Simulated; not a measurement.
# F6KTl2Mo, r2SCAN: a self-consistent calculation at fixed positions

Program: an electronic-structure code (development build), plane waves with its own PAW datasets. The cell is a slab in vacuum. It was generated, and needn't be a real material.

## Input

Lengths are in Å, energies in eV and positions fractional. Keys for the starting density, mixing and convergence are left out.

```yaml
crystal:
  lattice:
    - [6.260386, 0.0, 0.0]
    - [3.113299, -5.431636, 0.0]
    - [0.0, 0.0, 20.91477219]
  atoms:
    - { symbol: F, position: [0.509874, 0.035608, 0.58598996] }
    - { symbol: F, position: [0.068657, 0.491882, 0.58224568] }
    - { symbol: F, position: [0.910494, 0.341807, 0.47084809] }
    - { symbol: F, position: [0.373456, 0.887529, 0.47280469] }
    - { symbol: F, position: [0.358862, 0.35311, 0.4701504] }
    - { symbol: F, position: [0.065173, 0.05495, 0.58201495] }
    - { symbol: K, position: [0.540933, 0.535747, 0.40641131] }
    - { symbol: Tl, position: [0.52966, 0.537754, 0.59358869] }
    - { symbol: Tl, position: [0.852165, 0.890549, 0.46318388] }
    - { symbol: Mo, position: [0.202681, 0.197409, 0.52866475] }
kpoints:
  mp_grid: { grid: [4, 4, 1], shift: [0.5, 0.5, 0.0] }
magnetization:
  spin_polarized: false
scf:
  occupations: { method: gaussian, width: 0.0589 }
  lower_state_search: "off"
hamiltonian:
  pseudopotentials: { kind: paw }
  xc: r2scan
efield:
  axis: 3
  dipole_correction: true
  amplitude: -0.199
basis:
  ecutwfc: 500
```

## Result

- Free energy: -34288.8048 eV per cell, -3428.8805 eV per atom (its zero depends on the PAW datasets)
- Energy extrapolated to zero smearing: -34288.7702 eV per cell
- Valence electrons: 91
- k-points at the start of the run: 8
- Spin: not polarised

Electrons near each atom are the smooth valence density's integral over a sphere (radii in Å: F 0.96, K 1.40, Tl 1.40, Mo 1.40). The spheres may overlap, only waves up to 11 Å⁻¹ are summed, and the values aren't ionic charges.

| Atom | Electrons |
|---|---|
| F 1 | 6.70 |
| F 2 | 6.73 |
| F 3 | 6.75 |
| F 4 | 6.74 |
| F 5 | 6.73 |
| F 6 | 6.75 |
| K 7 | 7.90 |
| Tl 8 | 11.05 |
| Tl 9 | 11.09 |
| Mo 10 | 13.05 |

Long-wave Fourier components of the smooth valence density, as its integral over the cell times exp(-iG·r), in electrons:

| h k l | d, Å | Re | Im |
|---|---|---|---|
| 0 0 1 | 20.915 | -82.7 | 8.56 |
| 0 0 2 | 10.457 | 60.8 | -13.4 |
| 0 0 3 | 6.972 | -32.8 | 12.3 |
| 0 1 0 | 5.432 | -1.75 | -10.5 |
| 1 0 0 | 5.431 | -5.26 | -9.94 |
| 1 1 0 | 5.417 | -3.72 | -10.6 |
| 0 1 1 | 5.257 | 3.69 | 11.3 |
| 0 1 -1 | 5.257 | -3.61 | 9.62 |
| 1 0 1 | 5.257 | 8.24 | 10.3 |
| 1 0 -1 | 5.257 | -1.80 | 9.31 |
| 1 1 1 | 5.244 | 7.90 | 6.02 |
| 1 1 -1 | 5.244 | 2.12 | 12.8 |
| 0 0 4 | 5.229 | 7.01 | -5.16 |
| 0 1 2 | 4.820 | -2.38 | -11.8 |

This state isn't known to be the ground state.
